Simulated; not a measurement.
# B15N16, r2SCAN: a self-consistent calculation at fixed positions

Program: an electronic-structure code (development build), plane waves with its own PAW datasets. The cell is a crystal's, with a point defect. It was generated, and needn't be a real material.

## Input

Lengths are in Å, energies in eV and positions fractional. Keys for the starting density, mixing and convergence are left out.

```yaml
crystal:
  lattice:
    - [-3.63263851, 3.63263851, 3.63263851]
    - [3.63263851, -3.63263851, 3.63263851]
    - [3.63263851, 3.63263851, -3.63263851]
  atoms:
    - { symbol: B, position: [0.0, 0.25, 0.75] }
    - { symbol: B, position: [0.0, 0.5, 0.5] }
    - { symbol: B, position: [0.0, 0.75, 0.25] }
    - { symbol: B, position: [0.25, 0.0, 0.75] }
    - { symbol: B, position: [0.25, 0.25, 0.5] }
    - { symbol: B, position: [0.25, 0.5, 0.25] }
    - { symbol: B, position: [0.25, 0.75, 0.0] }
    - { symbol: B, position: [0.5, 0.0, 0.5] }
    - { symbol: B, position: [0.5, 0.25, 0.25] }
    - { symbol: B, position: [0.5, 0.5, 0.0] }
    - { symbol: B, position: [0.5, 0.75, 0.75] }
    - { symbol: B, position: [0.75, 0.0, 0.25] }
    - { symbol: B, position: [0.75, 0.25, 0.0] }
    - { symbol: B, position: [0.75, 0.5, 0.75] }
    - { symbol: B, position: [0.75, 0.75, 0.5] }
    - { symbol: "N", position: [0.25, 0.25, 0.25], spin: 0.75 }
    - { symbol: "N", position: [0.25, 0.5, 0.0] }
    - { symbol: "N", position: [0.25, 0.75, 0.75] }
    - { symbol: "N", position: [0.25, 0.0, 0.5] }
    - { symbol: "N", position: [0.5, 0.25, 0.0] }
    - { symbol: "N", position: [0.5, 0.5, 0.75] }
    - { symbol: "N", position: [0.5, 0.75, 0.5] }
    - { symbol: "N", position: [0.5, 0.0, 0.25] }
    - { symbol: "N", position: [0.75, 0.25, 0.75] }
    - { symbol: "N", position: [0.75, 0.5, 0.5] }
    - { symbol: "N", position: [0.75, 0.75, 0.25] }
    - { symbol: "N", position: [0.75, 0.0, 0.0], spin: 0.75 }
    - { symbol: "N", position: [0.0, 0.25, 0.5] }
    - { symbol: "N", position: [0.0, 0.5, 0.25] }
    - { symbol: "N", position: [0.0, 0.75, 0.0], spin: 0.75 }
    - { symbol: "N", position: [0.0, 0.0, 0.75], spin: 0.75 }
kpoints:
  mp_grid: { grid: [4, 4, 4], shift: [0.5, 0.5, 0.5] }
magnetization:
  spin_polarized: true
scf:
  occupations: { method: fermi_dirac }
hamiltonian:
  pseudopotentials: { kind: paw }
  xc: r2scan
basis:
  ecutwfc: 500
```

## Result

- Free energy: -8538.6553 eV per cell, -275.4405 eV per atom (its zero depends on the PAW datasets)
- Energy extrapolated to zero smearing: -8538.6547 eV per cell
- Valence electrons: 125
- k-points at the start of the run: 6
- Spin: collinear
- Total spin moment of the cell: about 3.0 μB

Electrons near each atom are the smooth valence density's integral over a sphere (radii in Å: B 1.15, N 1.02). The spheres may overlap, only waves up to 11 Å⁻¹ are summed, and the values aren't ionic charges. The spin moments are the program's own, from other spheres that don't overlap.

| Atom | Electrons | Spin moment, μB |
|---|---|---|
| B 1 | 4.20 | -0.01 |
| B 2 | 4.21 | 0.01 |
| B 3 | 4.20 | -0.01 |
| B 4 | 4.20 | -0.01 |
| B 5 | 4.20 | -0.01 |
| B 6 | 4.20 | -0.01 |
| B 7 | 4.20 | -0.01 |
| B 8 | 4.21 | 0.01 |
| B 9 | 4.20 | -0.01 |
| B 10 | 4.21 | 0.01 |
| B 11 | 4.20 | -0.01 |
| B 12 | 4.20 | -0.01 |
| B 13 | 4.20 | -0.01 |
| B 14 | 4.20 | -0.01 |
| B 15 | 4.20 | -0.01 |
| N 16 | 5.17 | 0.43 |
| N 17 | 5.50 | 0.03 |
| N 18 | 5.50 | 0.03 |
| N 19 | 5.50 | 0.03 |
| N 20 | 5.50 | 0.03 |
| N 21 | 5.50 | 0.03 |
| N 22 | 5.50 | 0.03 |
| N 23 | 5.50 | 0.03 |
| N 24 | 5.50 | 0.03 |
| N 25 | 5.50 | 0.03 |
| N 26 | 5.50 | 0.03 |
| N 27 | 5.17 | 0.43 |
| N 28 | 5.50 | 0.03 |
| N 29 | 5.50 | 0.03 |
| N 30 | 5.17 | 0.43 |
| N 31 | 5.17 | 0.43 |

Long-wave Fourier components of the smooth valence density, as its integral over the cell times exp(-iG·r), in electrons:

| h k l | d, Å | Re | Im |
|---|---|---|---|
| 0 0 1 | 5.137 | -2.18 | 0.00 |
| 0 1 0 | 5.137 | -2.18 | 0.00 |
| 0 1 -1 | 5.137 | -2.18 | 0.00 |
| 1 0 0 | 5.137 | -2.18 | 0.00 |
| 1 0 -1 | 5.137 | -2.18 | 0.00 |
| 1 -1 0 | 5.137 | -2.18 | 0.00 |
| 1 1 -1 | 3.633 | -1.63 | 0.00 |
| 1 -1 1 | 3.633 | -1.63 | 0.00 |
| 1 -1 -1 | 3.633 | -1.63 | 0.00 |
| 0 1 1 | 2.966 | -1.28 | -0.11 |
| 0 1 -2 | 2.966 | -1.28 | -0.11 |
| 0 2 -1 | 2.966 | -1.28 | 0.11 |
| 1 0 1 | 2.966 | -1.28 | -0.11 |
| 1 0 -2 | 2.966 | -1.28 | -0.11 |

This state isn't known to be the ground state.
